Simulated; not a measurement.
# RePb3, PBE with spin-orbit coupling: a self-consistent calculation at fixed positions

Program: an electronic-structure code (development build), plane waves with its own PAW datasets. The cell is a known structure type with other elements put in, at an estimated volume. It was generated, and needn't be a real material.

## Input

Lengths are in Å, energies in eV and positions fractional. Keys for the starting density, mixing and convergence are left out.

```yaml
crystal:
  lattice:
    - [5.2967528, 0.0, 0.0]
    - [0.0, 5.2967528, 0.0]
    - [0.0, 0.0, 5.2967528]
  atoms:
    - { symbol: Re, position: [0.0, 0.0, 0.0], spin: 2, spin_axis: [0.0, 0.0, 1.0] }
    - { symbol: Pb, position: [0.5, 0.0, 0.0] }
    - { symbol: Pb, position: [0.0, 0.5, 0.0] }
    - { symbol: Pb, position: [0.0, 0.0, 0.5] }
kpoints:
  mp_grid: { grid: [4, 4, 4], shift: [0.0, 0.0, 0.0] }
magnetization:
  noncollinear: true
  spin_orbit: true
scf:
  occupations: { method: fermi_dirac }
hamiltonian:
  pseudopotentials: { kind: paw_fr }
  xc: pbe
basis:
  ecutwfc: 420
```

## Result

- Free energy: -46727.7941 eV per cell, -11681.9485 eV per atom (its zero depends on the PAW datasets)
- Energy extrapolated to zero smearing: -46727.7572 eV per cell
- Valence electrons: 57
- k-points at the start of the run: 18
- Spin: spinor wavefunctions, with every site's spin moment under 0.01 μB

Electrons near each atom are the smooth valence density's integral over a sphere (radii in Å: Re 1.40, Pb 1.40). The spheres may overlap, only waves up to 11 Å⁻¹ are summed, and the values aren't ionic charges.

| Atom | Electrons |
|---|---|
| Re 1 | 13.77 |
| Pb 2 | 12.16 |
| Pb 3 | 12.16 |
| Pb 4 | 12.16 |

Long-wave Fourier components of the smooth valence density, as its integral over the cell times exp(-iG·r), in electrons:

| h k l | d, Å | Re | Im |
|---|---|---|---|
| 0 0 1 | 5.297 | 23.5 | 0.00 |
| 0 1 0 | 5.297 | 23.5 | 0.00 |
| 1 0 0 | 5.297 | 23.5 | 0.00 |
| 0 1 1 | 3.745 | 1.06 | 0.00 |
| 0 1 -1 | 3.745 | 1.06 | 0.00 |
| 1 0 1 | 3.745 | 1.06 | 0.00 |
| 1 0 -1 | 3.745 | 1.06 | 0.00 |
| 1 1 0 | 3.745 | 1.06 | 0.00 |
| 1 -1 0 | 3.745 | 1.06 | 0.00 |
| 1 1 1 | 3.058 | -14.6 | 0.00 |
| 1 1 -1 | 3.058 | -14.6 | 0.00 |
| 1 -1 1 | 3.058 | -14.6 | 0.00 |
| 1 -1 -1 | 3.058 | -14.6 | 0.00 |
| 0 0 2 | 2.648 | 26.3 | 0.00 |

This state isn't known to be the ground state.
